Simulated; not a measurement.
# TmF3Cs, PBE +U with spin-orbit coupling: a self-consistent calculation at fixed positions

Program: an electronic-structure code (development build), plane waves with its own PAW datasets. The cell is a known structure type with other elements put in, at an estimated volume, with no exact symmetry. It was generated, and needn't be a real material.

## Input

Lengths are in Å, energies in eV and positions fractional. Keys for the starting density, mixing and convergence are left out.

```yaml
crystal:
  lattice:
    - [4.69151673, 0.0, 0.0]
    - [0.0, 4.69151673, 0.0]
    - [0.0, 0.0, 4.69151673]
  atoms:
    - { symbol: Tm, position: [0.007650681, 0.997605691, 0.989337597] }
    - { symbol: F, position: [0.51004454, 0.979086618, 0.994476879] }
    - { symbol: F, position: [0.013049462, 0.495860682, 0.985714199] }
    - { symbol: F, position: [0.988342526, 0.013377022, 0.506679749] }
    - { symbol: Cs, position: [0.496005675, 0.505098045, 0.492327823] }
kpoints:
  mp_grid: { grid: [4, 4, 4], shift: [0.5, 0.5, 0.5] }
magnetization:
  noncollinear: true
  spin_orbit: true
scf:
  occupations: { method: fermi_dirac }
hamiltonian:
  pseudopotentials: { kind: paw_fr }
  xc: pbe
  hubbard:
    projectors: all-electron-ortho-atomic
    sites: [{ species: Tm, l: f, u_eff: 6.3 }]
basis:
  ecutwfc: 420
```

## Result

- Free energy: -21033.1178 eV per cell, -4206.6236 eV per atom (its zero depends on the PAW datasets)
- Energy extrapolated to zero smearing: -21033.0459 eV per cell
- Valence electrons: 53
- k-points at the start of the run: 32
- Spin: spinor wavefunctions, with every site's spin moment under 0.01 μB

Electrons near each atom are the smooth valence density's integral over a sphere (radii in Å: Tm 1.40, F 0.96, Cs 1.40). The spheres may overlap, only waves up to 11 Å⁻¹ are summed, and the values aren't ionic charges.

| Atom | Electrons |
|---|---|
| Tm 1 | 20.90 |
| F 2 | 6.68 |
| F 3 | 6.68 |
| F 4 | 6.69 |
| Cs 5 | 6.67 |

Eigenvalues of the Hubbard occupation matrices (spin and orbital together):

- Tm 1 4f: 0.39 0.39 1.00 1.00 1.00 1.00 1.00 1.00 1.00 1.00 1.00 1.00 1.00 1.00

Long-wave Fourier components of the smooth valence density, as its integral over the cell times exp(-iG·r), in electrons:

| h k l | d, Å | Re | Im |
|---|---|---|---|
| 0 0 1 | 4.691 | 20.0 | 2.09 |
| 0 1 0 | 4.691 | 20.0 | 0.60 |
| 1 0 0 | 4.691 | 20.0 | -0.70 |
| 0 1 1 | 3.317 | 14.5 | 2.46 |
| 0 1 -1 | 3.317 | 14.5 | 0.03 |
| 1 0 1 | 3.317 | 14.5 | 0.61 |
| 1 0 -1 | 3.317 | 14.4 | -3.11 |
| 1 1 0 | 3.317 | 14.5 | -0.71 |
| 1 -1 0 | 3.317 | 14.5 | 1.82 |
| 1 1 1 | 2.709 | -2.99 | -0.03 |
| 1 1 -1 | 2.709 | -3.03 | -0.95 |
| 1 -1 1 | 2.709 | -2.90 | 0.13 |
| 1 -1 -1 | 2.709 | -2.80 | -0.79 |
| 0 0 2 | 2.346 | 28.8 | 2.70 |

A later search on this cell and these settings reached a lower state, so the state above isn't the ground state. An open f shell has many self-consistent states, and a run often ends in a higher one.
